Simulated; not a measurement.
# H6Yb2O6, r2SCAN: a self-consistent calculation at fixed positions

Program: an electronic-structure code (development build), plane waves with its own PAW datasets. The cell is a known structure type with other elements put in, at an estimated volume. It was generated, and needn't be a real material.

## Input

Lengths are in Å, energies in eV and positions fractional. Keys for the starting density, mixing and convergence are left out.

```yaml
crystal:
  lattice:
    - [6.11977407, 0.0, 0.0]
    - [-3.05988704, 5.29988304, 0.0]
    - [0.0, 0.0, 3.45738291]
  atoms:
    - { symbol: H, position: [0.23, 0.14, 0.25] }
    - { symbol: H, position: [0.09, 0.23, 0.75] }
    - { symbol: H, position: [0.86, 0.09, 0.25] }
    - { symbol: H, position: [0.77, 0.86, 0.75] }
    - { symbol: H, position: [0.91, 0.77, 0.25] }
    - { symbol: H, position: [0.14, 0.91, 0.75] }
    - { symbol: Yb, position: [0.33333, 0.66667, 0.25] }
    - { symbol: Yb, position: [0.66666, 0.33333, 0.75] }
    - { symbol: O, position: [0.3945, 0.3101, 0.25] }
    - { symbol: O, position: [0.0844, 0.3945, 0.75] }
    - { symbol: O, position: [0.6899, 0.0844, 0.25] }
    - { symbol: O, position: [0.6055, 0.6899, 0.75] }
    - { symbol: O, position: [0.9156, 0.6055, 0.25] }
    - { symbol: O, position: [0.3101, 0.9156, 0.75] }
kpoints:
  mp_grid: { grid: [4, 4, 5], shift: [0.0, 0.0, 0.0] }
magnetization:
  spin_polarized: false
scf:
  occupations: { method: fermi_dirac, width: 0.011 }
  lower_state_search: standard
hamiltonian:
  pseudopotentials: { kind: paw }
  xc: r2scan
basis:
  ecutwfc: 500
```

## Result

- Free energy: -31127.7261 eV per cell, -2223.4090 eV per atom (its zero depends on the PAW datasets)
- Energy extrapolated to zero smearing: -31127.7175 eV per cell
- Valence electrons: 90
- k-points at the start of the run: 12
- Spin: not polarised

Electrons near each atom are the smooth valence density's integral over a sphere (radii in Å: H 0.66, Yb 1.40, O 0.95). The spheres may overlap, only waves up to 11 Å⁻¹ are summed, and the values aren't ionic charges.

| Atom | Electrons |
|---|---|
| H 1 | 0.94 |
| H 2 | 0.94 |
| H 3 | 0.94 |
| H 4 | 0.94 |
| H 5 | 0.94 |
| H 6 | 0.94 |
| Yb 7 | 22.00 |
| Yb 8 | 22.00 |
| O 9 | 5.84 |
| O 10 | 5.84 |
| O 11 | 5.84 |
| O 12 | 5.84 |
| O 13 | 5.84 |
| O 14 | 5.84 |

Long-wave Fourier components of the smooth valence density, as its integral over the cell times exp(-iG·r), in electrons:

| h k l | d, Å | Re | Im |
|---|---|---|---|
| 1 0 0 | 5.300 | -21.6 | 0.00 |
| 1 -1 0 | 5.300 | -21.6 | 0.00 |
| 0 1 0 | 5.300 | -21.6 | 0.00 |
| 2 -1 0 | 3.060 | 22.4 | 0.00 |
| 1 1 0 | 3.060 | 22.4 | 0.00 |
| 1 -2 0 | 3.060 | 22.4 | 0.00 |
| 1 0 1 | 2.896 | -20.1 | 0.00 |
| 1 0 -1 | 2.896 | 20.1 | 0.00 |
| 1 -1 1 | 2.896 | 20.1 | 0.00 |
| 1 -1 -1 | 2.896 | -20.1 | 0.00 |
| 0 1 1 | 2.896 | 20.1 | 0.00 |
| 0 1 -1 | 2.896 | -20.1 | 0.00 |
| 2 0 0 | 2.650 | -16.0 | 0.00 |
| 2 -2 0 | 2.650 | -16.0 | 0.00 |

This state isn't known to be the ground state.
